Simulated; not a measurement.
# Li2Cu2V2O8, PBE +U: a self-consistent calculation at fixed positions

Program: an electronic-structure code (development build), plane waves with its own PAW datasets. The cell is a known structure type with other elements put in, at an estimated volume. It was generated, and needn't be a real material.

## Input

Lengths are in Å, energies in eV and positions fractional. Keys for the starting density, mixing and convergence are left out.

```yaml
crystal:
  lattice:
    - [2.86532452, 4.3456102, 0.0]
    - [2.86532452, -4.3456102, 0.0]
    - [0.0, 0.0, -6.32608389]
  atoms:
    - { symbol: Li, position: [0.6637, 0.3363, 0.75], spin: 0.0 }
    - { symbol: Li, position: [0.3363, 0.6637, 0.25], spin: 0.0 }
    - { symbol: Cu, position: [0.0, 0.0, 0.0], spin: 1.0 }
    - { symbol: Cu, position: [0.0, 0.0, 0.5], spin: -1.0 }
    - { symbol: V, position: [0.35663, 0.64337, 0.75], spin: 2.0 }
    - { symbol: V, position: [0.64337, 0.35663, 0.25], spin: -2.0 }
    - { symbol: O, position: [0.72025, 0.76075, 0.75], spin: 0.0 }
    - { symbol: O, position: [0.27975, 0.23925, 0.25], spin: 0.0 }
    - { symbol: O, position: [0.76075, 0.72025, 0.25], spin: 0.0 }
    - { symbol: O, position: [0.23925, 0.27975, 0.75], spin: 0.0 }
    - { symbol: O, position: [0.246, 0.754, 0.96772], spin: 0.0 }
    - { symbol: O, position: [0.754, 0.246, 0.46772], spin: 0.0 }
    - { symbol: O, position: [0.754, 0.246, 0.03228], spin: 0.0 }
    - { symbol: O, position: [0.246, 0.754, 0.53228], spin: 0.0 }
kpoints:
  mp_grid: { grid: [4, 4, 3], shift: [0.0, 0.0, 0.5] }
magnetization:
  spin_polarized: true
scf:
  occupations: { method: fermi_dirac, width: 0.0468 }
hamiltonian:
  pseudopotentials: { kind: paw }
  xc: pbe
  hubbard:
    projectors: all-electron-ortho-atomic
    sites:
      - { species: Cu, l: d, u_eff: 4.77 }
      - { species: V, l: d, u_eff: 2.21 }
basis:
  ecutwfc: 420
```

## Result

- Free energy: -24022.4918 eV per cell, -1715.8923 eV per atom (its zero depends on the PAW datasets)
- Energy extrapolated to zero smearing: -24022.4917 eV per cell
- Valence electrons: 118
- k-points at the start of the run: 26 (the crystal's symmetry wasn't imposed)
- Spin: collinear
- Total spin moment of the cell: about 0.0 μB

Electrons near each atom are the smooth valence density's integral over a sphere (radii in Å: Li 1.40, Cu 1.40, V 1.40, O 0.95). The spheres may overlap, only waves up to 11 Å⁻¹ are summed, and the values aren't ionic charges. The spin moments are the program's own, from other spheres that don't overlap.

| Atom | Electrons | Spin moment, μB |
|---|---|---|
| Li 1 | 3.33 | 0.00 |
| Li 2 | 3.33 | 0.00 |
| Cu 3 | 18.25 | 0.71 |
| Cu 4 | 18.25 | -0.71 |
| V 5 | 14.80 | 0.00 |
| V 6 | 14.80 | 0.00 |
| O 7 | 5.70 | 0.00 |
| O 8 | 5.70 | 0.00 |
| O 9 | 5.70 | 0.00 |
| O 10 | 5.70 | 0.00 |
| O 11 | 5.73 | 0.05 |
| O 12 | 5.73 | -0.05 |
| O 13 | 5.73 | 0.05 |
| O 14 | 5.73 | -0.05 |

Long-wave Fourier components of the smooth valence density, as its integral over the cell times exp(-iG·r), in electrons:

| h k l | d, Å | Re | Im |
|---|---|---|---|
| 0 1 0 | 4.784 | 17.4 | 0.00 |
| 1 0 0 | 4.784 | 17.4 | 0.00 |
| 1 -1 0 | 4.346 | 25.4 | 0.00 |
| 0 1 1 | 3.816 | -15.4 | 0.00 |
| 0 1 -1 | 3.816 | 15.4 | 0.00 |
| 1 0 1 | 3.816 | 15.4 | 0.00 |
| 1 0 -1 | 3.816 | -15.4 | 0.00 |
| 1 -1 1 | 3.582 | -18.9 | 0.00 |
| 1 -1 -1 | 3.582 | 18.9 | 0.00 |
| 0 0 2 | 3.163 | 7.22 | 0.00 |
| 1 1 0 | 2.865 | 47.6 | 0.00 |
| 0 1 2 | 2.639 | 39.5 | 0.00 |
| 0 1 -2 | 2.639 | 39.5 | 0.00 |
| 1 0 2 | 2.639 | 39.5 | 0.00 |

This state isn't known to be the ground state.
